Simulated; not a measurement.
# Sr2Cr2O8, r2SCAN: a self-consistent calculation at fixed positions

Program: an electronic-structure code (development build), plane waves with its own PAW datasets. The cell is a slab in vacuum. It was generated, and needn't be a real material.

## Input

Lengths are in Å, energies in eV and positions fractional. Keys for the starting density, mixing and convergence are left out.

```yaml
crystal:
  lattice:
    - [4.926204, 0.0, 0.0]
    - [2.240086, 6.509102, 0.0]
    - [0.0, 0.0, 13.414248]
  atoms:
    - { symbol: Sr, position: [0.507665, 0.996896, 0.295445] }
    - { symbol: Sr, position: [0.350442, 0.284227, 0.04457] }
    - { symbol: Cr, position: [0.078858, 0.855793, 0.130092] }
    - { symbol: Cr, position: [0.797008, 0.418684, 0.212822] }
    - { symbol: O, position: [0.257546, 0.957889, 0.053051] }
    - { symbol: O, position: [0.820183, 0.629564, 0.266173] }
    - { symbol: O, position: [0.757866, 0.027649, 0.147963] }
    - { symbol: O, position: [0.608622, 0.502441, 0.107285] }
    - { symbol: O, position: [0.610343, 0.325028, 0.291809] }
    - { symbol: O, position: [0.043754, 0.645453, 0.072143] }
    - { symbol: O, position: [0.112156, 0.251934, 0.193016] }
    - { symbol: O, position: [0.244533, 0.787077, 0.239111] }
kpoints:
  mp_grid: { grid: [4, 3, 1], shift: [0.0, 0.5, 0.0] }
magnetization:
  spin_polarized: false
scf:
  occupations: { method: fermi_dirac }
  lower_state_search: "off"
hamiltonian:
  pseudopotentials: { kind: paw }
  xc: r2scan
basis:
  ecutwfc: 500
```

## Result

- Free energy: -18429.8787 eV per cell, -1535.8232 eV per atom (its zero depends on the PAW datasets)
- Energy extrapolated to zero smearing: -18429.8787 eV per cell
- Valence electrons: 96
- k-points at the start of the run: 7
- Spin: not polarised

Electrons near each atom are the smooth valence density's integral over a sphere (radii in Å: Sr 1.40, Cr 1.40, O 0.95). The spheres may overlap, only waves up to 11 Å⁻¹ are summed, and the values aren't ionic charges.

| Atom | Electrons |
|---|---|
| Sr 1 | 8.08 |
| Sr 2 | 8.08 |
| Cr 3 | 16.45 |
| Cr 4 | 16.64 |
| O 5 | 5.71 |
| O 6 | 5.69 |
| O 7 | 5.77 |
| O 8 | 5.68 |
| O 9 | 5.70 |
| O 10 | 5.65 |
| O 11 | 5.82 |
| O 12 | 5.70 |

Long-wave Fourier components of the smooth valence density, as the integral over the cell of the density times exp(-iG·r), in electrons:

| h k l | d, Å | Re | Im |
|---|---|---|---|
| 0 0 1 | 13.414 | 38.5 | -71.2 |
| 0 0 2 | 6.707 | -25.0 | -38.0 |
| 0 1 0 | 6.509 | -0.46 | 0.35 |
| 0 1 1 | 5.856 | 1.56 | 4.36 |
| 0 1 -1 | 5.856 | 0.98 | 0.35 |
| 0 1 2 | 4.671 | 10.1 | 1.20 |
| 0 1 -2 | 4.671 | 0.43 | 2.82 |
| 1 0 0 | 4.658 | 5.92 | 1.69 |
| 1 1 0 | 4.554 | 7.70 | -4.44 |
| 0 0 3 | 4.471 | -9.80 | 1.07 |
| 1 0 1 | 4.400 | 17.9 | -14.7 |
| 1 0 -1 | 4.400 | 0.26 | -4.92 |
| 1 1 1 | 4.312 | -0.96 | -3.76 |
| 1 1 -1 | 4.312 | 14.2 | 9.97 |

This state isn't known to be the ground state. Spin polarisation was switched off, and a magnetic state may lie much lower.
